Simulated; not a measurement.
# Cl4Be2, r2SCAN: a self-consistent calculation at fixed positions

Program: an electronic-structure code (development build), plane waves with its own PAW datasets. The cell is a known structure type with other elements put in, at an estimated volume. It was generated, and needn't be a real material.

## Input

Lengths are in Å, energies in eV and positions fractional. Keys for the starting density, mixing and convergence are left out.

```yaml
crystal:
  lattice:
    - [0.0, 0.0, 5.19681]
    - [5.188199, 0.0, 0.0]
    - [2.5941, 4.872171, -2.598405]
  atoms:
    - { symbol: Cl, position: [0.11811, 0.1032, 0.23622] }
    - { symbol: Cl, position: [0.88189, 0.8968, 0.76378] }
    - { symbol: Cl, position: [0.38189, 0.33942, 0.76378] }
    - { symbol: Cl, position: [0.61811, 0.66058, 0.23622] }
    - { symbol: Be, position: [0.25, 0.0, 0.0] }
    - { symbol: Be, position: [0.75, 0.0, 0.0] }
kpoints:
  mp_grid: { grid: [4, 4, 4], shift: [0.0, 0.0, 0.5] }
magnetization:
  spin_polarized: false
scf:
  occupations: { method: fermi_dirac, width: 0.0179 }
  lower_state_search: "off"
hamiltonian:
  pseudopotentials: { kind: paw }
  xc: r2scan
basis:
  ecutwfc: 500
```

## Result

- Free energy: -4530.4262 eV per cell, -755.0710 eV per atom (its zero depends on the PAW datasets)
- Energy extrapolated to zero smearing: -4530.4262 eV per cell
- Valence electrons: 32
- k-points at the start of the run: 17
- Spin: not polarised

Electrons near each atom are the smooth valence density's integral over a sphere (radii in Å: Cl 1.28, Be 1.31). The spheres may overlap, only waves up to 11 Å⁻¹ are summed, and the values aren't ionic charges.

| Atom | Electrons |
|---|---|
| Cl 1 | 6.29 |
| Cl 2 | 6.29 |
| Cl 3 | 6.29 |
| Cl 4 | 6.29 |
| Be 5 | 2.30 |
| Be 6 | 2.30 |

Long-wave Fourier components of the smooth valence density, as its integral over the cell times exp(-iG·r), in electrons:

| h k l | d, Å | Re | Im |
|---|---|---|---|
| 0 0 1 | 4.872 | 4.11 | 0.00 |
| 0 1 0 | 4.580 | 4.77 | 0.00 |
| 0 1 1 | 4.580 | 4.77 | 0.00 |
| 1 1 1 | 2.932 | -13.3 | 0.00 |
| 1 1 -1 | 2.932 | 13.3 | 0.00 |
| 1 -1 0 | 2.932 | 13.3 | 0.00 |
| 1 -1 -2 | 2.932 | -13.3 | 0.00 |
| 0 1 2 | 2.753 | -0.79 | 0.00 |
| 0 1 -1 | 2.753 | -0.79 | 0.00 |
| 2 0 -1 | 2.598 | 10.6 | 0.00 |
| 0 2 1 | 2.594 | -9.51 | 0.00 |
| 0 0 2 | 2.436 | -8.93 | 0.00 |
| 2 0 0 | 2.293 | 0.55 | 0.00 |
| 2 0 -2 | 2.293 | 0.55 | 0.00 |

This state isn't known to be the ground state.
